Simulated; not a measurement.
# P2Ni2Tm, PBE: a self-consistent calculation at fixed positions

Program: an electronic-structure code (development build), plane waves with its own PAW datasets. The cell is a crystal's, with a point defect. It was generated, and needn't be a real material.

## Input

Lengths are in Å, energies in eV and positions fractional. Keys for the starting density, mixing and convergence are left out.

```yaml
crystal:
  lattice:
    - [0.043342, 3.901838, -0.07122]
    - [3.82771, 0.043342, 0.053378]
    - [1.870532, 2.059309, -4.747982]
  atoms:
    - { symbol: P, position: [0.798872, 0.217221, 0.475371] }
    - { symbol: Ni, position: [0.220843, 0.815395, 0.444748] }
    - { symbol: Ni, position: [0.351209, 0.366145, 0.283499] }
    - { symbol: P, position: [0.643584, 0.576518, 0.780337] }
    - { symbol: Tm, position: [0.0123, 0.02363, 0.900857] }
kpoints:
  mp_grid: { grid: [5, 5, 4], shift: [0.5, 0.5, 0.0] }
magnetization:
  spin_polarized: false
scf:
  occupations: { method: fermi_dirac }
  lower_state_search: "off"
hamiltonian:
  pseudopotentials: { kind: paw }
  xc: pbe
basis:
  ecutwfc: 420
```

## Result

- Free energy: -26103.0479 eV per cell, -5220.6096 eV per atom (its zero depends on the PAW datasets)
- Energy extrapolated to zero smearing: -26102.8532 eV per cell
- Valence electrons: 69
- k-points at the start of the run: 51
- Spin: not polarised

Electrons near each atom are the smooth valence density's integral over a sphere (radii in Å: P 1.39, Ni 1.38, Tm 1.40). The spheres may overlap, only waves up to 11 Å⁻¹ are summed, and the values aren't ionic charges.

| Atom | Electrons |
|---|---|
| P 1 | 5.33 |
| Ni 2 | 18.56 |
| Ni 3 | 18.77 |
| P 4 | 4.97 |
| Tm 5 | 21.15 |

Long-wave Fourier components of the smooth valence density, as its integral over the cell times exp(-iG·r), in electrons:

| h k l | d, Å | Re | Im |
|---|---|---|---|
| 0 0 1 | 4.735 | -5.29 | -7.00 |
| 1 0 1 | 3.653 | -5.04 | 29.4 |
| 0 1 0 | 3.583 | 11.5 | -1.30 |
| 1 0 0 | 3.559 | 10.4 | -23.4 |
| 0 1 1 | 3.513 | 3.43 | 5.42 |
| 1 1 1 | 2.763 | 13.9 | 4.12 |
| 1 -1 0 | 2.700 | 16.9 | -4.87 |
| 1 0 2 | 2.499 | 25.9 | 11.1 |
| 0 1 -1 | 2.470 | 12.4 | -22.6 |
| 1 0 -1 | 2.410 | 23.5 | -1.91 |
| 0 1 2 | 2.402 | 14.9 | 26.9 |
| 1 -1 1 | 2.393 | 17.4 | 6.89 |
| 1 1 2 | 2.393 | 16.3 | 6.31 |
| 1 1 0 | 2.381 | 23.4 | 4.99 |

This state isn't known to be the ground state.
